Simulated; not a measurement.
# BaW2O11, r2SCAN: a self-consistent calculation at fixed positions

Program: an electronic-structure code (development build), plane waves with its own PAW datasets. The system is an isolated atom, molecule or cluster in a periodic box.

## Input

Lengths are in Å, energies in eV and positions fractional. Keys for the starting density, mixing and convergence are left out.

```yaml
crystal:
  lattice:
    - [16.636676, 0.0, 0.0]
    - [0.0, 16.636676, 0.0]
    - [0.0, 0.0, 16.636676]
  atoms:
    - { symbol: Ba, position: [0.5, 0.5, 0.5] }
    - { symbol: W, position: [0.620841432, 0.379158568, 0.620841432], spin: 1 }
    - { symbol: O, position: [0.509667315, 0.379158568, 0.620841432] }
    - { symbol: O, position: [0.620841432, 0.490332685, 0.620841432] }
    - { symbol: O, position: [0.620841432, 0.379158568, 0.509667315] }
    - { symbol: O, position: [0.620841432, 0.267984451, 0.620841432] }
    - { symbol: O, position: [0.732015549, 0.379158568, 0.620841432] }
    - { symbol: O, position: [0.620841432, 0.379158568, 0.732015549] }
    - { symbol: W, position: [0.379158568, 0.379158568, 0.379158568], spin: 1 }
    - { symbol: O, position: [0.379158568, 0.490332685, 0.379158568] }
    - { symbol: O, position: [0.379158568, 0.379158568, 0.490332685] }
    - { symbol: O, position: [0.379158568, 0.379158568, 0.267984451] }
    - { symbol: O, position: [0.490332685, 0.379158568, 0.379158568] }
    - { symbol: O, position: [0.379158568, 0.267984451, 0.379158568] }
kpoints:
  mp_grid: { grid: [1, 1, 1], shift: [0.0, 0.0, 0.0] }
magnetization:
  spin_polarized: true
scf:
  occupations: { method: fermi_dirac }
hamiltonian:
  pseudopotentials: { kind: paw }
  xc: r2scan
basis:
  ecutwfc: 500
```

## Result

- Free energy: -32993.8252 eV per cell, -2356.7018 eV per atom (its zero depends on the PAW datasets)
- Energy extrapolated to zero smearing: -32993.7690 eV per cell
- Valence electrons: 104
- k-points at the start of the run: 1
- Spin: collinear
- Total spin moment of the cell: about -8.0 μB

Electrons near each atom are the smooth valence density's integral over a sphere (radii in Å: Ba 1.40, W 1.40, O 0.95). The spheres may overlap, only waves up to 11 Å⁻¹ are summed, and the values aren't ionic charges. The spin moments are the program's own, from other spheres that don't overlap.

| Atom | Electrons | Spin moment, μB |
|---|---|---|
| Ba 1 | 7.29 | 0.01 |
| W 2 | 14.37 | 0.17 |
| O 3 | 5.54 | -0.71 |
| O 4 | 5.60 | -0.51 |
| O 5 | 5.56 | -0.66 |
| O 6 | 5.48 | -0.84 |
| O 7 | 5.45 | -0.94 |
| O 8 | 5.46 | -0.90 |
| W 9 | 13.86 | 0.14 |
| O 10 | 5.59 | -0.52 |
| O 11 | 5.60 | -0.42 |
| O 12 | 5.51 | -0.64 |
| O 13 | 5.53 | -0.59 |
| O 14 | 5.49 | -0.71 |

Long-wave Fourier components of the smooth valence density, as its integral over the cell times exp(-iG·r), in electrons:

| h k l | d, Å | Re | Im |
|---|---|---|---|
| 0 0 1 | 16.637 | -72.4 | 4.15 |
| 0 1 0 | 16.637 | -72.4 | -60.4 |
| 1 0 0 | 16.637 | -76.2 | 5.99 |
| 0 1 1 | 11.764 | 53.8 | 37.4 |
| 0 1 -1 | 11.764 | 48.1 | 43.3 |
| 1 0 1 | 11.764 | 16.7 | -4.72 |
| 1 0 -1 | 11.764 | 90.6 | -3.92 |
| 1 1 0 | 11.764 | 57.8 | 38.6 |
| 1 -1 0 | 11.764 | 49.6 | -47.2 |
| 1 1 1 | 9.605 | -17.1 | -2.20 |
| 1 1 -1 | 9.605 | -65.5 | -48.9 |
| 1 -1 1 | 9.605 | -10.7 | 9.02 |
| 1 -1 -1 | 9.605 | -60.1 | 54.5 |
| 0 0 2 | 8.318 | 11.6 | -5.92 |

This state isn't known to be the ground state.
